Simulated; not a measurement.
# YNaS2, a composed functional: a self-consistent calculation at fixed positions

Program: an electronic-structure code (development build), plane waves with its own PAW datasets. The cell is strained, with displaced atoms. It was generated, and needn't be a real material.

## Input

Lengths are in Å, energies in eV and positions fractional. Keys for the starting density, mixing and convergence are left out.

```yaml
crystal:
  lattice:
    - [3.943326, 0.003138, -0.014918]
    - [-1.968946, 3.420444, 0.014579]
    - [-1.995702, 1.15285, 6.577117]
  atoms:
    - { symbol: "Y", position: [0.555334, 0.581477, 0.48823] }
    - { symbol: Na, position: [0.075244, 0.993693, 0.979978] }
    - { symbol: S, position: [0.352755, 0.856863, 0.742206] }
    - { symbol: S, position: [0.761266, 0.250681, 0.284694] }
kpoints:
  mp_grid: { grid: [5, 5, 3], shift: [0.0, 0.0, 0.0] }
magnetization:
  spin_polarized: false
scf:
  occupations: { method: gaussian, width: 0.0141 }
  lower_state_search: "off"
hamiltonian:
  pseudopotentials: { kind: paw }
  xc: { exchange: r2scan, correlation: pbe }
basis:
  ecutwfc: 500
```

## Result

- Free energy: -7168.0683 eV per cell, -1792.0171 eV per atom (its zero depends on the PAW datasets)
- Energy extrapolated to zero smearing: -7168.0683 eV per cell
- Valence electrons: 32
- k-points at the start of the run: 38
- Spin: not polarised

Electrons near each atom are the smooth valence density's integral over a sphere (radii in Å: Y 1.40, Na 1.40, S 1.32). The spheres may overlap, only waves up to 11 Å⁻¹ are summed, and the values aren't ionic charges.

| Atom | Electrons |
|---|---|
| Y 1 | 8.86 |
| Na 2 | 8.33 |
| S 3 | 5.45 |
| S 4 | 5.54 |

Long-wave Fourier components of the smooth valence density, as its integral over the cell times exp(-iG·r), in electrons:

| h k l | d, Å | Re | Im |
|---|---|---|---|
| 0 0 1 | 6.567 | -2.19 | 0.55 |
| 0 1 0 | 3.369 | 3.92 | 2.43 |
| 1 -1 -1 | 3.369 | 0.32 | -4.65 |
| 1 0 0 | 3.366 | -1.08 | -0.50 |
| 0 0 2 | 3.284 | 6.42 | 3.61 |
| 0 1 1 | 3.237 | 6.36 | 1.22 |
| 1 0 -1 | 3.235 | 5.42 | -4.69 |
| 1 -1 0 | 3.217 | 5.41 | -2.31 |
| 1 -1 -2 | 2.817 | 14.2 | -3.70 |
| 0 1 -1 | 2.805 | 14.5 | -4.23 |
| 1 0 1 | 2.803 | 15.1 | -5.55 |
| 0 1 2 | 2.589 | 1.72 | 3.48 |
| 1 0 -2 | 2.588 | 2.93 | -2.47 |
| 1 -1 1 | 2.569 | 2.33 | -3.45 |

This state isn't known to be the ground state.
